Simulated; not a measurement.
# Te8Pd4, a composed functional: a self-consistent calculation at fixed positions

Program: an electronic-structure code (development build), plane waves with its own PAW datasets. The cell is a known structure type with other elements put in, at an estimated volume. It was generated, and needn't be a real material.

## Input

Lengths are in Å, energies in eV and positions fractional. Keys for the starting density, mixing and convergence are left out.

```yaml
crystal:
  lattice:
    - [6.456983, 0.0, 0.0]
    - [0.0, 6.456983, 0.0]
    - [0.0, 0.0, 6.456983]
  atoms:
    - { symbol: Te, position: [0.38, 0.38, 0.38] }
    - { symbol: Te, position: [0.12, 0.62, 0.88] }
    - { symbol: Te, position: [0.88, 0.12, 0.62] }
    - { symbol: Te, position: [0.62, 0.88, 0.12] }
    - { symbol: Te, position: [0.62, 0.62, 0.62] }
    - { symbol: Te, position: [0.88, 0.38, 0.12] }
    - { symbol: Te, position: [0.12, 0.88, 0.38] }
    - { symbol: Te, position: [0.38, 0.12, 0.88] }
    - { symbol: Pd, position: [0.0, 0.0, 0.0] }
    - { symbol: Pd, position: [0.5, 0.0, 0.5] }
    - { symbol: Pd, position: [0.5, 0.5, 0.0] }
    - { symbol: Pd, position: [0.0, 0.5, 0.5] }
kpoints:
  mp_grid: { grid: [3, 3, 3], shift: [0.0, 0.0, 0.0] }
magnetization:
  spin_polarized: false
scf:
  occupations: { method: fermi_dirac }
  lower_state_search: "off"
hamiltonian:
  pseudopotentials: { kind: paw }
  xc: { exchange: r2scan, correlation: pbe }
basis:
  ecutwfc: 500
```

## Result

- Free energy: -83898.8446 eV per cell, -6991.5704 eV per atom (its zero depends on the PAW datasets)
- Energy extrapolated to zero smearing: -83898.7384 eV per cell
- Valence electrons: 200
- k-points at the start of the run: 4
- Spin: not polarised

Electrons near each atom are the smooth valence density's integral over a sphere (radii in Å: Te 1.40, Pd 1.40). The spheres may overlap, only waves up to 11 Å⁻¹ are summed, and the values aren't ionic charges.

| Atom | Electrons |
|---|---|
| Te 1 | 14.20 |
| Te 2 | 14.20 |
| Te 3 | 14.20 |
| Te 4 | 14.20 |
| Te 5 | 14.20 |
| Te 6 | 14.20 |
| Te 7 | 14.20 |
| Te 8 | 14.20 |
| Pd 9 | 17.50 |
| Pd 10 | 17.50 |
| Pd 11 | 17.50 |
| Pd 12 | 17.50 |

Long-wave Fourier components of the smooth valence density, as the integral over the cell of the density times exp(-iG·r), in electrons:

| h k l | d, Å | Re | Im |
|---|---|---|---|
| 1 1 1 | 3.728 | 19.8 | 0.00 |
| 1 1 -1 | 3.728 | 19.8 | 0.00 |
| 1 -1 1 | 3.728 | 19.8 | 0.00 |
| 1 -1 -1 | 3.728 | 19.8 | 0.00 |
| 0 0 2 | 3.228 | 54.3 | 0.00 |
| 0 2 0 | 3.228 | 54.3 | 0.00 |
| 2 0 0 | 3.228 | 54.3 | 0.00 |
| 0 2 1 | 2.888 | 49.4 | 0.00 |
| 0 2 -1 | 2.888 | -49.4 | 0.00 |
| 1 0 2 | 2.888 | 49.4 | 0.00 |
| 1 0 -2 | 2.888 | -49.4 | 0.00 |
| 2 1 0 | 2.888 | 49.4 | 0.00 |
| 2 -1 0 | 2.888 | -49.4 | 0.00 |
| 1 1 2 | 2.636 | -33.1 | 0.00 |

This state isn't known to be the ground state.
